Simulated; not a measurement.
# Cd2Ni6O2, r2SCAN: a self-consistent calculation at fixed positions

Program: an electronic-structure code (development build), plane waves with its own PAW datasets. The cell is a known structure type with other elements put in, at an estimated volume. It was generated, and needn't be a real material.

## Input

Lengths are in Å, energies in eV and positions fractional. Keys for the starting density, mixing and convergence are left out.

```yaml
crystal:
  lattice:
    - [3.87136036, 3.87136036, 0.0]
    - [3.87136036, -3.87136036, 0.0]
    - [0.0, 0.0, 3.87136036]
  atoms:
    - { symbol: Cd, position: [0.0, 0.0, 0.0] }
    - { symbol: Cd, position: [0.5, 0.5, 0.0] }
    - { symbol: Ni, position: [0.25, 0.75, 0.5] }
    - { symbol: Ni, position: [0.75, 0.25, 0.5] }
    - { symbol: Ni, position: [0.25, 0.25, 0.5] }
    - { symbol: Ni, position: [0.75, 0.75, 0.5] }
    - { symbol: Ni, position: [0.0, 0.5, 0.0] }
    - { symbol: Ni, position: [0.5, 0.0, 0.0] }
    - { symbol: O, position: [0.0, 0.5, 0.5] }
    - { symbol: O, position: [0.5, 0.0, 0.5] }
kpoints:
  mp_grid: { grid: [4, 4, 5], shift: [0.5, 0.5, 0.0] }
magnetization:
  spin_polarized: true
scf:
  occupations: { method: cold, width: 0.0169 }
hamiltonian:
  pseudopotentials: { kind: paw }
  xc: r2scan
basis:
  ecutwfc: 500
```

## Result

- Free energy: -52742.5351 eV per cell, -5274.2535 eV per atom (its zero depends on the PAW datasets)
- Energy extrapolated to zero smearing: -52742.5351 eV per cell
- Valence electrons: 160
- k-points at the start of the run: 9
- Spin: collinear, with every site's spin moment under 0.01 μB

Electrons near each atom are the smooth valence density's integral over a sphere (radii in Å: Cd 1.40, Ni 1.38, O 0.95). The spheres may overlap, only waves up to 11 Å⁻¹ are summed, and the values aren't ionic charges.

| Atom | Electrons |
|---|---|
| Cd 1 | 19.00 |
| Cd 2 | 19.00 |
| Ni 3 | 17.99 |
| Ni 4 | 17.99 |
| Ni 5 | 17.99 |
| Ni 6 | 17.99 |
| Ni 7 | 17.99 |
| Ni 8 | 17.99 |
| O 9 | 5.83 |
| O 10 | 5.83 |

Long-wave Fourier components of the smooth valence density, as its integral over the cell times exp(-iG·r), in electrons:

| h k l | d, Å | Re | Im |
|---|---|---|---|
| 1 -1 0 | 3.871 | -8.77 | 0.00 |
| 0 0 1 | 3.871 | -8.77 | 0.00 |
| 1 1 0 | 3.871 | -8.77 | 0.00 |
| 0 2 0 | 2.737 | 7.11 | 0.00 |
| 1 1 1 | 2.737 | 7.10 | 0.00 |
| 1 1 -1 | 2.737 | 7.10 | 0.00 |
| 1 -1 1 | 2.737 | 7.10 | 0.00 |
| 1 -1 -1 | 2.737 | 7.10 | 0.00 |
| 2 0 0 | 2.737 | 7.11 | 0.00 |
| 0 2 1 | 2.235 | 82.9 | 0.00 |
| 0 2 -1 | 2.235 | 82.9 | 0.00 |
| 2 0 1 | 2.235 | 82.9 | 0.00 |
| 2 0 -1 | 2.235 | 82.9 | 0.00 |
| 2 -2 0 | 1.936 | 85.1 | 0.00 |

This state isn't known to be the ground state.
